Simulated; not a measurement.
# Cd2Br4, PBE with spin-orbit coupling: a self-consistent calculation at fixed positions

Program: an electronic-structure code (development build), plane waves with its own PAW datasets. The cell is a known structure type with other elements put in, at an estimated volume, with no exact symmetry. It was generated, and needn't be a real material.

## Input

Lengths are in Å, energies in eV and positions fractional. Keys for the starting density, mixing and convergence are left out.

```yaml
crystal:
  lattice:
    - [5.8776575, 3.32356321, 0.09034872]
    - [-2.01659074, 3.42293352, -0.01691384]
    - [2.04371689, 1.12587141, 6.44809491]
  atoms:
    - { symbol: Cd, position: [0.995407, 0.011538, 0.99023] }
    - { symbol: Cd, position: [0.529881, 0.495276, 0.997518] }
    - { symbol: Br, position: [0.255626, 0.518246, 0.73347] }
    - { symbol: Br, position: [0.732359, 0.015194, 0.761677] }
    - { symbol: Br, position: [0.24035, 0.00471, 0.268846] }
    - { symbol: Br, position: [0.743199, 0.508384, 0.265059] }
kpoints:
  mp_grid: { grid: [3, 5, 3], shift: [0.5, 0.0, 0.0] }
magnetization:
  noncollinear: true
  spin_orbit: true
scf:
  occupations: { method: fermi_dirac }
hamiltonian:
  pseudopotentials: { kind: paw_fr }
  xc: pbe
basis:
  ecutwfc: 420
```

## Result

- Free energy: -27653.2934 eV per cell, -4608.8822 eV per atom (its zero depends on the PAW datasets)
- Energy extrapolated to zero smearing: -27653.2934 eV per cell
- Valence electrons: 68
- k-points at the start of the run: 23
- Spin: spinor wavefunctions, with every site's spin moment under 0.01 μB

Electrons near each atom are the smooth valence density's integral over a sphere (radii in Å: Cd 1.40, Br 1.40). The spheres may overlap, only waves up to 11 Å⁻¹ are summed, and the values aren't ionic charges.

| Atom | Electrons |
|---|---|
| Cd 1 | 18.54 |
| Cd 2 | 18.62 |
| Br 3 | 6.04 |
| Br 4 | 6.13 |
| Br 5 | 6.02 |
| Br 6 | 6.06 |

Long-wave Fourier components of the smooth valence density, as its integral over the cell times exp(-iG·r), in electrons:

| h k l | d, Å | Re | Im |
|---|---|---|---|
| 0 0 1 | 6.416 | 34.5 | 1.32 |
| 1 0 0 | 6.318 | -0.42 | 3.72 |
| 1 0 1 | 5.595 | 0.19 | 4.77 |
| 0 1 0 | 3.972 | -0.02 | -1.42 |
| 1 0 -1 | 3.871 | 0.21 | 4.12 |
| 0 1 -1 | 3.389 | 0.38 | -2.20 |
| 1 -1 0 | 3.384 | 28.0 | -1.71 |
| 1 0 2 | 3.382 | -0.61 | 4.40 |
| 0 1 1 | 3.365 | 0.55 | -0.88 |
| 1 1 0 | 3.342 | 28.9 | -2.91 |
| 2 0 1 | 3.339 | 28.2 | -3.29 |
| 1 -1 1 | 3.269 | 14.6 | -1.51 |
| 1 1 1 | 3.210 | 15.0 | -0.79 |
| 0 0 2 | 3.208 | 15.3 | 3.34 |

This state isn't known to be the ground state.
